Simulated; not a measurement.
# CdIn2Te4, r2SCAN: a self-consistent calculation at fixed positions

Program: an electronic-structure code (development build), plane waves with its own PAW datasets. The cell is strained, with displaced atoms. It was generated, and needn't be a real material.

## Input

Lengths are in Å, energies in eV and positions fractional. Keys for the starting density, mixing and convergence are left out.

```yaml
crystal:
  lattice:
    - [-0.218096, 6.420366, 0.144067]
    - [6.453031, -0.218096, 0.136381]
    - [2.981185, 2.957172, -6.005005]
  atoms:
    - { symbol: Cd, position: [0.997476, 0.026622, 0.012472] }
    - { symbol: In, position: [0.498016, 0.475882, 0.03416] }
    - { symbol: In, position: [0.770835, 0.274538, 0.510724] }
    - { symbol: Te, position: [0.377312, 0.394331, 0.719429] }
    - { symbol: Te, position: [0.645611, 0.131908, 0.225943] }
    - { symbol: Te, position: [0.886481, 0.875954, 0.735625] }
    - { symbol: Te, position: [0.101678, 0.658311, 0.218757] }
kpoints:
  mp_grid: { grid: [3, 3, 3], shift: [0.0, 0.0, 0.0] }
magnetization:
  spin_polarized: false
scf:
  occupations: { method: fermi_dirac }
  lower_state_search: "off"
hamiltonian:
  pseudopotentials: { kind: paw }
  xc: r2scan
basis:
  ecutwfc: 500
```

## Result

- Free energy: -47473.2423 eV per cell, -6781.8918 eV per atom (its zero depends on the PAW datasets)
- Energy extrapolated to zero smearing: -47473.2391 eV per cell
- Valence electrons: 110
- k-points at the start of the run: 14
- Spin: not polarised

Electrons near each atom are the smooth valence density's integral over a sphere (radii in Å: Cd 1.40, In 1.40, Te 1.40). The spheres may overlap, only waves up to 11 Å⁻¹ are summed, and the values aren't ionic charges.

| Atom | Electrons |
|---|---|
| Cd 1 | 18.93 |
| In 2 | 11.40 |
| In 3 | 11.46 |
| Te 4 | 14.15 |
| Te 5 | 14.28 |
| Te 6 | 14.13 |
| Te 7 | 14.22 |

Long-wave Fourier components of the smooth valence density, as its integral over the cell times exp(-iG·r), in electrons:

| h k l | d, Å | Re | Im |
|---|---|---|---|
| 0 0 1 | 6.136 | 18.4 | -2.83 |
| 0 1 0 | 5.810 | 5.80 | -12.6 |
| 1 0 0 | 5.793 | 11.4 | 12.9 |
| 0 1 1 | 5.596 | 9.71 | 5.60 |
| 1 0 1 | 5.569 | 9.76 | -10.2 |
| 1 -1 0 | 4.706 | 16.8 | -1.39 |
| 1 1 1 | 4.390 | 16.2 | -0.32 |
| 1 -1 -1 | 3.737 | 28.9 | -38.6 |
| 1 -1 1 | 3.730 | 22.2 | 40.6 |
| 1 1 0 | 3.684 | 37.0 | 40.4 |
| 0 1 -1 | 3.526 | 8.38 | 7.18 |
| 1 0 -1 | 3.525 | 4.86 | -6.58 |
| 1 1 2 | 3.467 | 38.2 | -51.2 |
| 0 1 2 | 3.383 | 2.17 | -10.3 |

This state isn't known to be the ground state.
